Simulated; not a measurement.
# Ir2Sc2O3, LDA with spin-orbit coupling: a self-consistent calculation at fixed positions

Program: an electronic-structure code (development build), plane waves with its own PAW datasets. The cell is a crystal's, with a point defect. It was generated, and needn't be a real material.

## Input

Lengths are in Å, energies in eV and positions fractional. Keys for the starting density, mixing and convergence are left out.

```yaml
crystal:
  lattice:
    - [1.587037, 2.814077, 0.00438]
    - [-1.630846, 2.839369, 0.037437]
    - [-0.126016, 0.092037, 12.485873]
  atoms:
    - { symbol: Ir, position: [0.371682, 0.324068, 0.248043], spin: 1, spin_axis: [-0.01009, 0.00737, 0.99992] }
    - { symbol: Ir, position: [0.692798, 0.658289, 0.750861], spin: 1, spin_axis: [-0.01009, 0.00737, 0.99992] }
    - { symbol: Sc, position: [0.987229, 0.967361, 0.989584] }
    - { symbol: Sc, position: [0.013358, 0.997274, 0.496828] }
    - { symbol: O, position: [0.669997, 0.662845, 0.573853] }
    - { symbol: O, position: [0.332113, 0.347486, 0.413204] }
    - { symbol: O, position: [0.664081, 0.66038, 0.922877] }
kpoints:
  mp_grid: { grid: [6, 6, 2], shift: [0.0, 0.5, 0.0] }
magnetization:
  noncollinear: true
  spin_orbit: true
scf:
  occupations: { method: fermi_dirac }
hamiltonian:
  pseudopotentials: { kind: paw_fr }
  xc: lda
basis:
  ecutwfc: 420
```

## Result

- Free energy: -29233.4959 eV per cell, -4176.2137 eV per atom (its zero depends on the PAW datasets)
- Energy extrapolated to zero smearing: -29233.3891 eV per cell
- Valence electrons: 74
- k-points at the start of the run: 72
- Spin: spinor wavefunctions, with every site's spin moment under 0.01 μB

Electrons near each atom are the smooth valence density's integral over a sphere (radii in Å: Ir 1.40, Sc 1.40, O 0.95). The spheres may overlap, only waves up to 11 Å⁻¹ are summed, and the values aren't ionic charges.

| Atom | Electrons |
|---|---|
| Ir 1 | 15.40 |
| Ir 2 | 15.47 |
| Sc 3 | 9.87 |
| Sc 4 | 10.04 |
| O 5 | 5.67 |
| O 6 | 5.69 |
| O 7 | 5.72 |

Long-wave Fourier components of the smooth valence density, as its integral over the cell times exp(-iG·r), in electrons:

| h k l | d, Å | Re | Im |
|---|---|---|---|
| 0 0 1 | 12.483 | -4.86 | 2.79 |
| 0 0 2 | 6.242 | -2.03 | 6.41 |
| 0 0 3 | 4.161 | -0.97 | 6.00 |
| 0 0 4 | 3.121 | 27.8 | 6.14 |
| 1 1 0 | 2.826 | -2.76 | -1.09 |
| 0 1 0 | 2.815 | -4.32 | 4.55 |
| 1 0 0 | 2.778 | -4.02 | 5.54 |
| 1 1 1 | 2.765 | 22.4 | -4.14 |
| 0 1 1 | 2.760 | -18.8 | 2.55 |
| 1 1 -1 | 2.748 | -19.3 | 1.73 |
| 0 1 -1 | 2.731 | 22.2 | 5.20 |
| 1 0 -1 | 2.717 | 21.3 | 1.43 |
| 1 0 1 | 2.705 | -18.1 | 6.32 |
| 0 1 2 | 2.590 | 18.0 | 3.00 |

This state isn't known to be the ground state.
